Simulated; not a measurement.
# Se4Cl4Nb2, a composed functional: a self-consistent calculation at fixed positions

Program: an electronic-structure code (development build), plane waves with its own PAW datasets. The cell is a known structure type with other elements put in, at an estimated volume. It was generated, and needn't be a real material.

## Input

Lengths are in Å, energies in eV and positions fractional. Keys for the starting density, mixing and convergence are left out.

```yaml
crystal:
  lattice:
    - [3.32580648, 5.66999772, 0.0]
    - [-3.26302893, 5.66999772, 0.0]
    - [-0.07455507, -3.11808545, 6.534039]
  atoms:
    - { symbol: Se, position: [0.0388, 0.7434, 0.1332] }
    - { symbol: Se, position: [0.9612, 0.2566, 0.8668] }
    - { symbol: Cl, position: [0.6519, 0.582, 0.2301] }
    - { symbol: Cl, position: [0.3481, 0.418, 0.7699] }
    - { symbol: Se, position: [0.0907, 0.0785, 0.3254] }
    - { symbol: Se, position: [0.9093, 0.9215, 0.6746] }
    - { symbol: Nb, position: [0.2534, 0.8742, 0.0003] }
    - { symbol: Nb, position: [0.7466, 0.1258, 0.9997] }
    - { symbol: Cl, position: [0.5222, 0.8284, 0.77] }
    - { symbol: Cl, position: [0.4778, 0.1716, 0.23] }
kpoints:
  mp_grid: { grid: [3, 3, 3], shift: [0.0, 0.5, 0.5] }
magnetization:
  spin_polarized: false
scf:
  occupations: { method: fermi_dirac }
  lower_state_search: "off"
hamiltonian:
  pseudopotentials: { kind: paw }
  xc:
    exchange: { pbe: { weight: 1.0, kappa: 0.581, mu: 0.1956 } }
    correlation: lyp
basis:
  ecutwfc: 420
```

## Result

- Free energy: -35176.8885 eV per cell, -3517.6889 eV per atom (its zero depends on the PAW datasets)
- Energy extrapolated to zero smearing: -35176.8878 eV per cell
- Valence electrons: 118
- k-points at the start of the run: 14
- Spin: not polarised

Electrons near each atom are the smooth valence density's integral over a sphere (radii in Å: Se 1.40, Cl 1.28, Nb 1.40). The spheres may overlap, only waves up to 11 Å⁻¹ are summed, and the values aren't ionic charges.

| Atom | Electrons |
|---|---|
| Se 1 | 15.24 |
| Se 2 | 15.24 |
| Cl 3 | 6.19 |
| Cl 4 | 6.19 |
| Se 5 | 15.20 |
| Se 6 | 15.20 |
| Nb 7 | 11.37 |
| Nb 8 | 11.37 |
| Cl 9 | 6.19 |
| Cl 10 | 6.19 |

Long-wave Fourier components of the smooth valence density, as the integral over the cell of the density times exp(-iG·r), in electrons:

| h k l | d, Å | Re | Im |
|---|---|---|---|
| 0 0 1 | 6.534 | 31.2 | 0.00 |
| 1 0 0 | 5.543 | 32.3 | 0.00 |
| 0 1 0 | 5.537 | 33.6 | 0.00 |
| 1 1 -1 | 5.282 | 14.5 | 0.00 |
| 1 1 0 | 5.117 | 27.5 | 0.00 |
| 1 0 -1 | 4.840 | 15.4 | 0.00 |
| 0 1 -1 | 4.791 | -2.90 | 0.00 |
| 0 1 1 | 3.820 | 5.45 | 0.00 |
| 1 0 1 | 3.800 | -5.38 | 0.00 |
| 1 1 -2 | 3.528 | -31.7 | 0.00 |
| 1 1 1 | 3.383 | 5.54 | 0.00 |
| 1 -1 0 | 3.294 | 10.5 | 0.00 |
| 2 1 -1 | 3.275 | 3.74 | 0.00 |
| 0 0 2 | 3.267 | -16.2 | 0.00 |

This state isn't known to be the ground state.
